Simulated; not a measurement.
# Pd4B2, r2SCAN with spin-orbit coupling: a self-consistent calculation at fixed positions

Program: an electronic-structure code (development build), plane waves with its own PAW datasets. The cell is strained, with displaced atoms. It was generated, and needn't be a real material.

## Input

Lengths are in Å, energies in eV and positions fractional. Keys for the starting density, mixing and convergence are left out.

```yaml
crystal:
  lattice:
    - [4.895058, -0.000182, 0.075568]
    - [-0.000198, 5.095963, -0.124293]
    - [0.050085, -0.075384, 3.176995]
  atoms:
    - { symbol: Pd, position: [0.233648, 0.329759, 0.017643], spin: 1, spin_axis: [0.01576, -0.02372, 0.99959] }
    - { symbol: Pd, position: [0.704661, 0.659447, 0.997966], spin: 1, spin_axis: [0.01576, -0.02372, 0.99959] }
    - { symbol: Pd, position: [0.734853, 0.145498, 0.485868], spin: 1, spin_axis: [0.01576, -0.02372, 0.99959] }
    - { symbol: Pd, position: [0.27379, 0.847769, 0.495849], spin: 1, spin_axis: [0.01576, -0.02372, 0.99959] }
    - { symbol: B, position: [0.992017, 0.002992, 0.982824] }
    - { symbol: B, position: [0.499466, 0.498344, 0.548636] }
kpoints:
  mp_grid: { grid: [4, 4, 6], shift: [0.0, 0.0, 0.0] }
magnetization:
  noncollinear: true
  spin_orbit: true
scf:
  occupations: { method: fermi_dirac, width: 0.0333 }
hamiltonian:
  pseudopotentials: { kind: paw_fr }
  xc: r2scan
basis:
  ecutwfc: 500
```

## Result

- Free energy: -28228.0099 eV per cell, -4704.6683 eV per atom (its zero depends on the PAW datasets)
- Energy extrapolated to zero smearing: -28228.0062 eV per cell
- Valence electrons: 78
- k-points at the start of the run: 96
- Spin: spinor wavefunctions, with every site's spin moment under 0.01 μB

Electrons near each atom are the smooth valence density's integral over a sphere (radii in Å: Pd 1.40, B 1.15). The spheres may overlap, only waves up to 11 Å⁻¹ are summed, and the values aren't ionic charges.

| Atom | Electrons |
|---|---|
| Pd 1 | 17.47 |
| Pd 2 | 17.60 |
| Pd 3 | 17.50 |
| Pd 4 | 17.48 |
| B 5 | 3.00 |
| B 6 | 3.24 |

Long-wave Fourier components of the smooth valence density, as its integral over the cell times exp(-iG·r), in electrons:

| h k l | d, Å | Re | Im |
|---|---|---|---|
| 0 1 0 | 5.092 | 2.56 | -0.22 |
| 1 0 0 | 4.893 | -6.40 | -0.36 |
| 1 1 0 | 3.530 | 1.68 | -4.85 |
| 1 -1 0 | 3.526 | 3.82 | 4.96 |
| 0 0 1 | 3.173 | 0.02 | -1.94 |
| 0 1 -1 | 2.753 | -19.8 | -0.17 |
| 1 0 1 | 2.701 | 2.15 | -0.55 |
| 0 1 1 | 2.637 | -22.4 | -1.11 |
| 1 0 -1 | 2.625 | 3.24 | -0.05 |
| 0 2 0 | 2.546 | -13.6 | -0.94 |
| 2 0 0 | 2.447 | -34.3 | -6.05 |
| 1 -1 1 | 2.427 | 34.5 | 2.56 |
| 1 1 -1 | 2.373 | -28.9 | -3.74 |
| 1 1 1 | 2.347 | -26.8 | -2.86 |

This state isn't known to be the ground state.
